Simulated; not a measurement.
# PrO6C3H3, PBE: a self-consistent calculation at fixed positions

Program: an electronic-structure code (development build), plane waves with its own PAW datasets. The cell matches entry 7004548 of the Crystallography Open Database, at 0.987 times its volume per atom.

## Input

Lengths are in Å, energies in eV and positions fractional. Keys for the starting density, mixing and convergence are left out.

```yaml
crystal:
  lattice:
    - [5.293263, 3.05607, 1.354077]
    - [-5.293263, 3.05607, 1.354077]
    - [0.0, -6.11213, 1.354077]
  atoms:
    - { symbol: Pr, position: [0.4832, 0.4833, 0.4832] }
    - { symbol: O, position: [0.3673, 0.3673, 0.7706] }
    - { symbol: O, position: [0.7706, 0.3673, 0.3673] }
    - { symbol: O, position: [0.3673, 0.7706, 0.3673] }
    - { symbol: O, position: [0.0705, 0.0705, 0.8155] }
    - { symbol: O, position: [0.8155, 0.0705, 0.0705] }
    - { symbol: O, position: [0.0705, 0.8155, 0.0705] }
    - { symbol: C, position: [0.097, 0.0969, 0.6381] }
    - { symbol: C, position: [0.6381, 0.097, 0.0969] }
    - { symbol: C, position: [0.0969, 0.6381, 0.097] }
    - { symbol: H, position: [0.869762, 0.869892, 0.352043] }
    - { symbol: H, position: [0.352043, 0.869763, 0.869892] }
    - { symbol: H, position: [0.869892, 0.352043, 0.869763] }
kpoints:
  mp_grid: { grid: [5, 5, 5], shift: [0.5, 0.5, 0.5] }
magnetization:
  spin_polarized: false
scf:
  occupations: { method: fermi_dirac }
  lower_state_search: "off"
hamiltonian:
  pseudopotentials: { kind: paw }
  xc: pbe
basis:
  ecutwfc: 420
```

## Result

- Free energy: -11142.3673 eV per cell, -857.1052 eV per atom (its zero depends on the PAW datasets)
- Energy extrapolated to zero smearing: -11142.1055 eV per cell
- Valence electrons: 64
- k-points at the start of the run: 63
- Spin: not polarised

Electrons near each atom are the smooth valence density's integral over a sphere (radii in Å: Pr 1.40, O 0.95, C 1.06, H 0.66). The spheres may overlap, only waves up to 11 Å⁻¹ are summed, and the values aren't ionic charges.

| Atom | Electrons |
|---|---|
| Pr 1 | 10.29 |
| O 2 | 5.99 |
| O 3 | 5.99 |
| O 4 | 5.99 |
| O 5 | 5.99 |
| O 6 | 5.99 |
| O 7 | 5.99 |
| C 8 | 5.70 |
| C 9 | 5.70 |
| C 10 | 5.70 |
| H 11 | 0.92 |
| H 12 | 0.92 |
| H 13 | 0.92 |

Long-wave Fourier components of the smooth valence density, as its integral over the cell times exp(-iG·r), in electrons:

| h k l | d, Å | Re | Im |
|---|---|---|---|
| 1 -1 0 | 5.293 | 7.26 | 0.00 |
| 0 1 -1 | 5.293 | 7.26 | -0.01 |
| 1 0 -1 | 5.293 | 7.26 | 0.00 |
| 0 1 0 | 3.714 | 0.90 | -3.35 |
| 1 0 0 | 3.714 | 0.90 | -3.35 |
| 0 0 1 | 3.714 | 0.90 | -3.35 |
| 1 -2 1 | 3.056 | -7.94 | 1.66 |
| 2 -1 -1 | 3.056 | -7.94 | -1.65 |
| 1 1 -2 | 3.056 | -7.94 | 1.65 |
| 1 1 -1 | 3.040 | -4.75 | 15.9 |
| 1 -1 1 | 3.040 | -4.75 | 15.9 |
| 1 -1 -1 | 3.040 | -4.75 | -15.9 |
| 2 -2 0 | 2.647 | 14.3 | 0.01 |
| 0 2 -2 | 2.647 | 14.3 | -0.01 |

This state isn't known to be the ground state.
